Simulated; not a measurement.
# CoK2O6H4, PBE: a self-consistent calculation at fixed positions

Program: an electronic-structure code (development build), plane waves with its own PAW datasets. The cell is a known structure type with other elements put in, then strained and with its atoms displaced. It was generated, and needn't be a real material.

## Input

Lengths are in Å, energies in eV and positions fractional. Keys for the starting density, mixing and convergence are left out.

```yaml
crystal:
  lattice:
    - [-0.012433, 5.626688, 0.040644]
    - [5.595573, -0.012433, 0.131858]
    - [2.680418, 2.772866, -4.573547]
  atoms:
    - { symbol: Co, position: [0.497613, 0.498638, 0.99469] }
    - { symbol: K, position: [0.239976, 0.740788, 0.50569] }
    - { symbol: K, position: [0.734948, 0.243581, 0.511607] }
    - { symbol: O, position: [0.333541, 0.318244, 0.377299] }
    - { symbol: O, position: [0.684058, 0.678019, 0.619754] }
    - { symbol: O, position: [0.760799, 0.768207, 0.998039] }
    - { symbol: O, position: [0.752272, 0.229524, 0.000742] }
    - { symbol: O, position: [0.248343, 0.261824, 0.013998] }
    - { symbol: O, position: [0.260774, 0.749455, 0.992583] }
    - { symbol: H, position: [0.87558, 0.886241, 0.989092] }
    - { symbol: H, position: [0.868321, 0.120522, 0.001231] }
    - { symbol: H, position: [0.110875, 0.137217, 0.002041] }
    - { symbol: H, position: [0.127019, 0.858377, 0.005733] }
kpoints:
  mp_grid: { grid: [4, 4, 4], shift: [0.5, 0.5, 0.0] }
magnetization:
  spin_polarized: false
scf:
  occupations: { method: fermi_dirac }
  lower_state_search: "off"
hamiltonian:
  pseudopotentials: { kind: paw }
  xc: pbe
basis:
  ecutwfc: 420
```

## Result

- Free energy: -11661.6311 eV per cell, -897.0485 eV per atom (its zero depends on the PAW datasets)
- Energy extrapolated to zero smearing: -11661.4012 eV per cell
- Valence electrons: 75
- k-points at the start of the run: 32
- Spin: not polarised

Electrons near each atom are the smooth valence density's integral over a sphere (radii in Å: Co 1.39, K 1.40, O 0.95, H 0.66). The spheres may overlap, only waves up to 11 Å⁻¹ are summed, and the values aren't ionic charges.

| Atom | Electrons |
|---|---|
| Co 1 | 17.77 |
| K 2 | 7.84 |
| K 3 | 7.85 |
| O 4 | 5.45 |
| O 5 | 5.48 |
| O 6 | 5.80 |
| O 7 | 5.81 |
| O 8 | 5.68 |
| O 9 | 5.76 |
| H 10 | 1.31 |
| H 11 | 1.29 |
| H 12 | 0.81 |
| H 13 | 1.06 |

Long-wave Fourier components of the smooth valence density, as its integral over the cell times exp(-iG·r), in electrons:

| h k l | d, Å | Re | Im |
|---|---|---|---|
| 0 1 0 | 4.897 | -16.5 | -0.15 |
| 1 0 0 | 4.847 | -17.5 | 0.13 |
| 1 0 1 | 4.784 | -15.8 | -0.45 |
| 0 1 1 | 4.696 | -15.5 | -0.57 |
| 0 0 1 | 4.655 | 17.6 | 0.97 |
| 1 -1 0 | 3.976 | 12.5 | 0.98 |
| 1 1 1 | 3.956 | 12.6 | 1.75 |
| 1 1 0 | 3.082 | 18.3 | 3.30 |
| 1 -1 1 | 3.059 | 16.9 | 1.83 |
| 1 -1 -1 | 2.989 | 17.0 | 3.18 |
| 1 1 2 | 2.951 | 16.0 | 3.91 |
| 2 0 1 | 2.813 | 12.3 | 2.31 |
| 0 2 1 | 2.795 | 12.6 | 1.93 |
| 0 1 -1 | 2.770 | -1.39 | 0.31 |

This state isn't known to be the ground state.
